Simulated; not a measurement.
# Pt2Tb2Zn2, a composed functional: a self-consistent calculation at fixed positions

Program: an electronic-structure code (development build), plane waves with its own PAW datasets. The cell is a known structure type with other elements put in, then strained and with its atoms displaced. It was generated, and needn't be a real material.

## Input

Lengths are in Å, energies in eV and positions fractional. Keys for the starting density, mixing and convergence are left out.

```yaml
crystal:
  lattice:
    - [4.019345, -0.047523, 0.042015]
    - [-2.050829, 3.538035, -0.026571]
    - [0.091015, -0.013917, 8.79902]
  atoms:
    - { symbol: Pt, position: [0.325481, 0.654546, 0.252385] }
    - { symbol: Pt, position: [0.673039, 0.362434, 0.752227] }
    - { symbol: Tb, position: [0.995506, 0.990986, 0.99927] }
    - { symbol: Tb, position: [0.002042, 0.011753, 0.506886] }
    - { symbol: Zn, position: [0.329445, 0.660255, 0.75593] }
    - { symbol: Zn, position: [0.675866, 0.347525, 0.250112] }
kpoints:
  mp_grid: { grid: [5, 5, 2], shift: [0.5, 0.0, 0.5] }
magnetization:
  spin_polarized: false
scf:
  occupations: { method: fermi_dirac, width: 0.0201 }
  lower_state_search: standard
hamiltonian:
  pseudopotentials: { kind: paw }
  xc: { exchange: r2scan, correlation: pbesol }
basis:
  ecutwfc: 500
```

## Result

- Free energy: -51691.4371 eV per cell, -8615.2395 eV per atom (its zero depends on the PAW datasets)
- Energy extrapolated to zero smearing: -51691.4318 eV per cell
- Valence electrons: 98
- k-points at the start of the run: 25
- Spin: not polarised

Electrons near each atom are the smooth valence density's integral over a sphere (radii in Å: Pt 1.40, Tb 1.40, Zn 1.40). The spheres may overlap, only waves up to 11 Å⁻¹ are summed, and the values aren't ionic charges.

| Atom | Electrons |
|---|---|
| Pt 1 | 17.28 |
| Pt 2 | 17.32 |
| Tb 3 | 16.71 |
| Tb 4 | 16.69 |
| Zn 5 | 12.00 |
| Zn 6 | 11.96 |

Long-wave Fourier components of the smooth valence density, as its integral over the cell times exp(-iG·r), in electrons:

| h k l | d, Å | Re | Im |
|---|---|---|---|
| 0 0 1 | 8.798 | 0.42 | 0.84 |
| 0 0 2 | 4.399 | -19.3 | 0.46 |
| 1 -1 0 | 3.524 | 6.46 | -0.26 |
| 0 1 0 | 3.514 | 0.40 | 0.84 |
| 1 0 0 | 3.453 | 5.76 | 0.28 |
| 1 -1 1 | 3.293 | 5.71 | 0.61 |
| 0 1 -1 | 3.266 | -4.15 | 1.66 |
| 0 1 1 | 3.260 | 3.84 | 1.56 |
| 1 -1 -1 | 3.249 | -5.81 | -2.82 |
| 1 0 1 | 3.233 | -5.30 | 0.74 |
| 1 0 -1 | 3.197 | 4.91 | 0.27 |
| 0 0 3 | 2.933 | -0.79 | 1.69 |
| 1 -1 2 | 2.777 | 37.5 | -0.46 |
| 0 1 -2 | 2.749 | 43.1 | 0.47 |

This state isn't known to be the ground state.
